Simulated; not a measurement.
# Ag3Bi3Se6, a composed functional: a self-consistent calculation at fixed positions

Program: an electronic-structure code (development build), plane waves with its own PAW datasets. The cell is a slab in vacuum. It was generated, and needn't be a real material.

## Input

Lengths are in Å, energies in eV and positions fractional. Keys for the starting density, mixing and convergence are left out.

```yaml
crystal:
  lattice:
    - [4.253868, 0.0, 0.0]
    - [-2.054422, 3.496874, 0.0]
    - [0.0, 0.0, 34.94683519]
  atoms:
    - { symbol: Ag, position: [0.8329, 0.288627, 0.34014371] }
    - { symbol: Ag, position: [0.472113, 0.557537, 0.52581886] }
    - { symbol: Ag, position: [0.187345, 0.899302, 0.71165309] }
    - { symbol: Bi, position: [0.444979, 0.551202, 0.2432266] }
    - { symbol: Bi, position: [0.167101, 0.968061, 0.43681991] }
    - { symbol: Bi, position: [0.828504, 0.204479, 0.6206693] }
    - { symbol: Se, position: [0.142087, 0.872096, 0.30741048] }
    - { symbol: Se, position: [0.865393, 0.248977, 0.48258566] }
    - { symbol: Se, position: [0.507591, 0.506461, 0.67125626] }
    - { symbol: Se, position: [0.468618, 0.525, 0.38247084] }
    - { symbol: Se, position: [0.165337, 0.931134, 0.56498009] }
    - { symbol: Se, position: [0.883018, 0.26911, 0.7567734] }
kpoints:
  mp_grid: { grid: [5, 5, 1], shift: [0.0, 0.5, 0.0] }
magnetization:
  spin_polarized: false
scf:
  occupations: { method: fermi_dirac, width: 0.0377 }
  lower_state_search: "off"
hamiltonian:
  pseudopotentials: { kind: paw }
  xc: { exchange: rpbe, correlation: none }
efield:
  axis: 3
  dipole_correction: true
basis:
  ecutwfc: 420
```

## Result

- Free energy: -91985.5765 eV per cell, -7665.4647 eV per atom (its zero depends on the PAW datasets)
- Energy extrapolated to zero smearing: -91985.5553 eV per cell
- Valence electrons: 198
- k-points at the start of the run: 13
- Spin: not polarised

Electrons near each atom are the smooth valence density's integral over a sphere (radii in Å: Ag 1.40, Bi 1.40, Se 1.40). The spheres may overlap, only waves up to 11 Å⁻¹ are summed, and the values aren't ionic charges.

| Atom | Electrons |
|---|---|
| Ag 1 | 18.14 |
| Ag 2 | 18.01 |
| Ag 3 | 17.95 |
| Bi 4 | 12.57 |
| Bi 5 | 12.75 |
| Bi 6 | 12.65 |
| Se 7 | 15.01 |
| Se 8 | 15.10 |
| Se 9 | 15.02 |
| Se 10 | 15.03 |
| Se 11 | 15.01 |
| Se 12 | 14.67 |

Long-wave Fourier components of the smooth valence density, as its integral over the cell times exp(-iG·r), in electrons:

| h k l | d, Å | Re | Im |
|---|---|---|---|
| 0 0 1 | 34.947 | -112 | 3.96 |
| 0 0 2 | 17.473 | -18.9 | 3.16 |
| 0 0 3 | 11.649 | 32.8 | -8.05 |
| 0 0 4 | 8.737 | 21.5 | -5.12 |
| 0 0 5 | 6.989 | -29.0 | 22.5 |
| 0 0 6 | 5.824 | 5.50 | -18.7 |
| 0 0 7 | 4.992 | -4.79 | -1.53 |
| 0 0 8 | 4.368 | 3.99 | 9.86 |
| 0 0 9 | 3.883 | 14.1 | 0.37 |
| 1 0 0 | 3.668 | 5.60 | -10.9 |
| 1 0 1 | 3.648 | -2.86 | 13.9 |
| 1 0 -1 | 3.648 | 1.76 | -1.75 |
| 1 -1 0 | 3.601 | 3.79 | -3.07 |
| 1 0 2 | 3.590 | -11.4 | 11.3 |

This state isn't known to be the ground state.
